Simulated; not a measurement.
# Bi2Cm2, r2SCAN: a self-consistent calculation at fixed positions

Program: an electronic-structure code (development build), plane waves with its own PAW datasets. The cell matches entry 1527406 of the Crystallography Open Database, at 0.963 times its volume per atom.

## Input

Lengths are in Å, energies in eV and positions fractional. Keys for the starting density, mixing and convergence are left out.

```yaml
crystal:
  lattice:
    - [3.12413026, 3.12413026, 6.24826051]
    - [-3.12413026, 3.12413026, 0.0]
    - [3.12413026, 3.12413026, 0.0]
  atoms:
    - { symbol: Bi, position: [0.0, 0.0, 0.0] }
    - { symbol: Bi, position: [0.5, 0.5, 0.0] }
    - { symbol: Cm, position: [0.0, 0.5, 0.5] }
    - { symbol: Cm, position: [0.5, 0.0, 0.5] }
kpoints:
  mp_grid: { grid: [3, 4, 5], shift: [0.0, 0.0, 0.0] }
magnetization:
  spin_polarized: true
scf:
  occupations: { method: gaussian, width: 0.027 }
hamiltonian:
  pseudopotentials: { kind: paw }
  xc: r2scan
basis:
  ecutwfc: 500
```

## Result

- Free energy: -57224.5387 eV per cell, -14306.1347 eV per atom (its zero depends on the PAW datasets)
- Energy extrapolated to zero smearing: -57224.5387 eV per cell
- Valence electrons: 66
- k-points at the start of the run: 24
- Spin: collinear
- Total spin moment of the cell: about 14.0 μB

Electrons near each atom are the smooth valence density's integral over a sphere (radii in Å: Bi 1.40, Cm 1.40). The spheres may overlap, only waves up to 11 Å⁻¹ are summed, and the values aren't ionic charges. The spin moments are the program's own, from other spheres that don't overlap.

| Atom | Electrons | Spin moment, μB |
|---|---|---|
| Bi 1 | 13.18 | -0.10 |
| Bi 2 | 13.18 | -0.10 |
| Cm 3 | 15.33 | 6.87 |
| Cm 4 | 15.33 | 6.87 |

Long-wave Fourier components of the smooth valence density, as its integral over the cell times exp(-iG·r), in electrons:

| h k l | d, Å | Re | Im |
|---|---|---|---|
| 0 0 1 | 3.607 | -3.42 | 0.00 |
| 1 1 0 | 3.607 | -3.41 | 0.00 |
| 1 -1 0 | 3.607 | -3.41 | 0.00 |
| 2 0 1 | 3.607 | -3.42 | 0.00 |
| 1 1 1 | 3.124 | 36.4 | 0.00 |
| 1 -1 1 | 3.124 | 36.4 | 0.00 |
| 2 0 0 | 3.124 | 36.4 | 0.00 |
| 0 2 0 | 2.209 | 23.2 | 0.00 |
| 2 0 2 | 2.209 | 23.3 | 0.00 |
| 1 1 -1 | 2.209 | 23.3 | 0.00 |
| 1 -1 -1 | 2.209 | 23.3 | 0.00 |
| 3 1 1 | 2.209 | 23.3 | 0.00 |
| 3 -1 1 | 2.209 | 23.3 | 0.00 |
| 0 2 1 | 1.884 | -2.30 | 0.00 |

This state isn't known to be the ground state. An open f shell has many self-consistent states, and a run often ends in a higher one.
